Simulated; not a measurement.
# Ag2O4Fe2, PBE +U: a self-consistent calculation at fixed positions

Program: an electronic-structure code (development build), plane waves with its own PAW datasets. The cell matches entry 4331398 of the Crystallography Open Database, at 1.022 times its volume per atom.

## Input

Lengths are in Å, energies in eV and positions fractional. Keys for the starting density, mixing and convergence are left out.

```yaml
crystal:
  lattice:
    - [3.06092097, 1.7672183, 12.48232511]
    - [-1.53046048, 0.88360915, 6.24116255]
    - [0.0, -1.76722837, 6.24116255]
  atoms:
    - { symbol: Ag, position: [0.0, 0.0, 0.0] }
    - { symbol: Ag, position: [0.5, 0.0, 0.0] }
    - { symbol: O, position: [0.0556, 0.1112, 0.1112] }
    - { symbol: O, position: [0.5556, 0.1112, 0.1112] }
    - { symbol: O, position: [0.4444, 0.8888, 0.8888] }
    - { symbol: O, position: [0.9444, 0.8888, 0.8888] }
    - { symbol: Fe, position: [0.25, 0.5, 0.5], spin: 4.0 }
    - { symbol: Fe, position: [0.75, 0.5, 0.5], spin: -4.0 }
kpoints:
  mp_grid: { grid: [4, 7, 7], shift: [0.5, 0.5, 0.5] }
magnetization:
  spin_polarized: true
scf:
  occupations: { method: fermi_dirac }
hamiltonian:
  pseudopotentials: { kind: paw }
  xc: pbe
  hubbard:
    projectors: all-electron-ortho-atomic
    sites: [{ species: Fe, l: d, u_eff: 3.9 }]
basis:
  ecutwfc: 420
```

## Result

- Free energy: -26405.3400 eV per cell, -3300.6675 eV per atom (its zero depends on the PAW datasets)
- Energy extrapolated to zero smearing: -26405.3396 eV per cell
- Valence electrons: 94
- k-points at the start of the run: 56
- Spin: collinear
- Total spin moment of the cell: about 0.0 μB

Electrons near each atom are the smooth valence density's integral over a sphere (radii in Å: Ag 1.40, O 0.95, Fe 1.40). The spheres may overlap, only waves up to 11 Å⁻¹ are summed, and the values aren't ionic charges. The spin moments are the program's own, from other spheres that don't overlap.

| Atom | Electrons | Spin moment, μB |
|---|---|---|
| Ag 1 | 18.11 | 0.00 |
| Ag 2 | 18.11 | 0.00 |
| O 3 | 5.70 | 0.09 |
| O 4 | 5.70 | -0.09 |
| O 5 | 5.70 | 0.09 |
| O 6 | 5.70 | -0.09 |
| Fe 7 | 15.63 | 3.92 |
| Fe 8 | 15.63 | -3.92 |

Long-wave Fourier components of the smooth valence density, as its integral over the cell times exp(-iG·r), in electrons:

| h k l | d, Å | Re | Im |
|---|---|---|---|
| 2 1 1 | 6.241 | -5.99 | 0.00 |
| 4 2 2 | 3.121 | 39.7 | 0.00 |
| 0 1 0 | 2.625 | 14.4 | 0.00 |
| 0 0 1 | 2.625 | 14.4 | 0.00 |
| 2 0 0 | 2.625 | 14.4 | 0.00 |
| 2 0 1 | 2.551 | 44.9 | 0.00 |
| 2 1 0 | 2.551 | 44.9 | 0.00 |
| 0 1 1 | 2.551 | 44.9 | 0.00 |
| 2 2 1 | 2.307 | 25.3 | 0.00 |
| 2 1 2 | 2.307 | 25.3 | 0.00 |
| 4 1 1 | 2.307 | 25.3 | 0.00 |
| 4 1 2 | 2.164 | -11.9 | 0.00 |
| 4 2 1 | 2.164 | -11.9 | 0.00 |
| 2 2 2 | 2.164 | -11.8 | 0.00 |

This state isn't known to be the ground state.
